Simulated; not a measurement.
# Pt2Rh2As2, PBE +U: a self-consistent calculation at fixed positions

Program: an electronic-structure code (development build), plane waves with its own PAW datasets. The cell is disordered. It was generated, and needn't be a real material.

## Input

Lengths are in Å, energies in eV and positions fractional. Keys for the starting density, mixing and convergence are left out.

```yaml
crystal:
  lattice:
    - [4.990237, 0.140134, 0.534392]
    - [0.745255, 4.615806, 0.8353]
    - [1.707577, 0.395634, 5.089687]
  atoms:
    - { symbol: Pt, position: [0.889396, 0.349753, 0.065682] }
    - { symbol: Pt, position: [0.37277, 0.401176, 0.517119] }
    - { symbol: Rh, position: [0.831842, 0.766651, 0.358417] }
    - { symbol: Rh, position: [0.038815, 0.928772, 0.703532] }
    - { symbol: As, position: [0.397751, 0.930065, 0.170681] }
    - { symbol: As, position: [0.397872, 0.53172, 0.947856] }
kpoints:
  mp_grid: { grid: [4, 4, 4], shift: [0.0, 0.5, 0.5] }
magnetization:
  spin_polarized: false
scf:
  occupations: { method: fermi_dirac }
  lower_state_search: "off"
hamiltonian:
  pseudopotentials: { kind: paw }
  xc: pbe
  hubbard: { projectors: atomic, sites: [{ species: Rh, l: d, u_eff: 1.97 }] }
basis:
  ecutwfc: 420
```

## Result

- Free energy: -47560.2998 eV per cell, -7926.7166 eV per atom (its zero depends on the PAW datasets)
- Energy extrapolated to zero smearing: -47560.2006 eV per cell
- Valence electrons: 100
- k-points at the start of the run: 32
- Spin: not polarised

Electrons near each atom are the smooth valence density's integral over a sphere (radii in Å: Pt 1.40, Rh 1.40, As 1.40). The spheres may overlap, only waves up to 11 Å⁻¹ are summed, and the values aren't ionic charges.

| Atom | Electrons |
|---|---|
| Pt 1 | 16.86 |
| Pt 2 | 16.87 |
| Rh 3 | 16.07 |
| Rh 4 | 16.03 |
| As 5 | 13.96 |
| As 6 | 14.00 |

Eigenvalues of the Hubbard occupation matrices (for one spin):

- Rh 3 4d: 0.84 0.86 0.88 0.90 0.91
- Rh 4 4d: 0.84 0.86 0.87 0.90 0.93

Long-wave Fourier components of the smooth valence density, as its integral over the cell times exp(-iG·r), in electrons:

| h k l | d, Å | Re | Im |
|---|---|---|---|
| 0 0 1 | 4.761 | 3.70 | -8.64 |
| 1 0 0 | 4.541 | 1.53 | -7.07 |
| 0 1 0 | 4.529 | -7.01 | 7.41 |
| 1 0 1 | 4.184 | 10.4 | 8.61 |
| 0 1 1 | 3.735 | -1.55 | -7.89 |
| 1 1 1 | 3.638 | -4.62 | -2.31 |
| 1 1 0 | 3.369 | 9.17 | 4.14 |
| 1 -1 0 | 3.066 | 15.3 | -1.13 |
| 0 1 -1 | 2.961 | -9.48 | -4.73 |
| 1 0 -1 | 2.794 | -12.0 | -5.63 |
| 1 -1 1 | 2.710 | -24.6 | 25.3 |
| 1 1 2 | 2.571 | -13.5 | 2.55 |
| 1 0 2 | 2.549 | -19.0 | -6.24 |
| 1 -1 -1 | 2.463 | -21.7 | -4.25 |

This state isn't known to be the ground state.
